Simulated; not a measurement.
# Na6I6, r2SCAN: a self-consistent calculation at fixed positions

Program: an electronic-structure code (development build), plane waves with its own PAW datasets. The cell is a slab in vacuum. It was generated, and needn't be a real material.

## Input

Lengths are in Å, energies in eV and positions fractional. Keys for the starting density, mixing and convergence are left out.

```yaml
crystal:
  lattice:
    - [9.031415, 0.0, 0.0]
    - [4.645389, 11.119482, 0.0]
    - [0.0, 0.0, 22.20368339]
  atoms:
    - { symbol: Na, position: [0.70655, 0.62661, 0.42426334] }
    - { symbol: Na, position: [0.144159, 0.372706, 0.54982161] }
    - { symbol: Na, position: [0.112218, 0.789823, 0.50829299] }
    - { symbol: Na, position: [0.741416, 0.210097, 0.4662948] }
    - { symbol: Na, position: [0.516327, 0.955195, 0.59208895] }
    - { symbol: Na, position: [0.335426, 0.048995, 0.38281937] }
    - { symbol: I, position: [0.028884, 0.992332, 0.40817007] }
    - { symbol: I, position: [0.864605, 0.897708, 0.61718063] }
    - { symbol: I, position: [0.427086, 0.155025, 0.49046545] }
    - { symbol: I, position: [0.474237, 0.734036, 0.53608558] }
    - { symbol: I, position: [0.838703, 0.316184, 0.57647827] }
    - { symbol: I, position: [0.062657, 0.573611, 0.4517506] }
kpoints:
  mp_grid: { grid: [2, 2, 1], shift: [0.5, 0.5, 0.0] }
magnetization:
  spin_polarized: false
scf:
  occupations: { method: fermi_dirac }
  lower_state_search: "off"
hamiltonian:
  pseudopotentials: { kind: paw }
  xc: r2scan
efield:
  axis: 3
  dipole_correction: true
basis:
  ecutwfc: 500
```

## Result

- Free energy: -54112.9098 eV per cell, -4509.4091 eV per atom (its zero depends on the PAW datasets)
- Energy extrapolated to zero smearing: -54112.9097 eV per cell
- Valence electrons: 156
- k-points at the start of the run: 2
- Spin: not polarised

Electrons near each atom are the smooth valence density's integral over a sphere (radii in Å: Na 1.40, I 1.40). The spheres may overlap, only waves up to 11 Å⁻¹ are summed, and the values aren't ionic charges.

| Atom | Electrons |
|---|---|
| Na 1 | 8.11 |
| Na 2 | 8.13 |
| Na 3 | 8.17 |
| Na 4 | 8.15 |
| Na 5 | 8.16 |
| Na 6 | 8.13 |
| I 7 | 15.12 |
| I 8 | 15.11 |
| I 9 | 15.14 |
| I 10 | 15.11 |
| I 11 | 15.10 |
| I 12 | 15.13 |

Long-wave Fourier components of the smooth valence density, as its integral over the cell times exp(-iG·r), in electrons:

| h k l | d, Å | Re | Im |
|---|---|---|---|
| 0 0 1 | 22.204 | -139 | 4.15 |
| 0 1 0 | 11.120 | 24.5 | 5.61 |
| 0 0 2 | 11.102 | 94.9 | -5.62 |
| 0 1 1 | 9.942 | -19.3 | -4.00 |
| 0 1 -1 | 9.942 | -15.1 | -3.78 |
| 1 1 0 | 8.402 | -5.86 | -0.71 |
| 1 0 0 | 8.333 | 16.2 | 5.21 |
| 1 1 1 | 7.858 | 1.71 | -0.06 |
| 1 1 -1 | 7.858 | 10.1 | 1.99 |
| 0 1 2 | 7.856 | 1.51 | 0.51 |
| 0 1 -2 | 7.856 | -2.16 | -0.75 |
| 1 0 1 | 7.802 | -27.1 | -5.68 |
| 1 0 -1 | 7.802 | 3.48 | 1.17 |
| 0 0 3 | 7.401 | -42.2 | 3.72 |

This state isn't known to be the ground state.
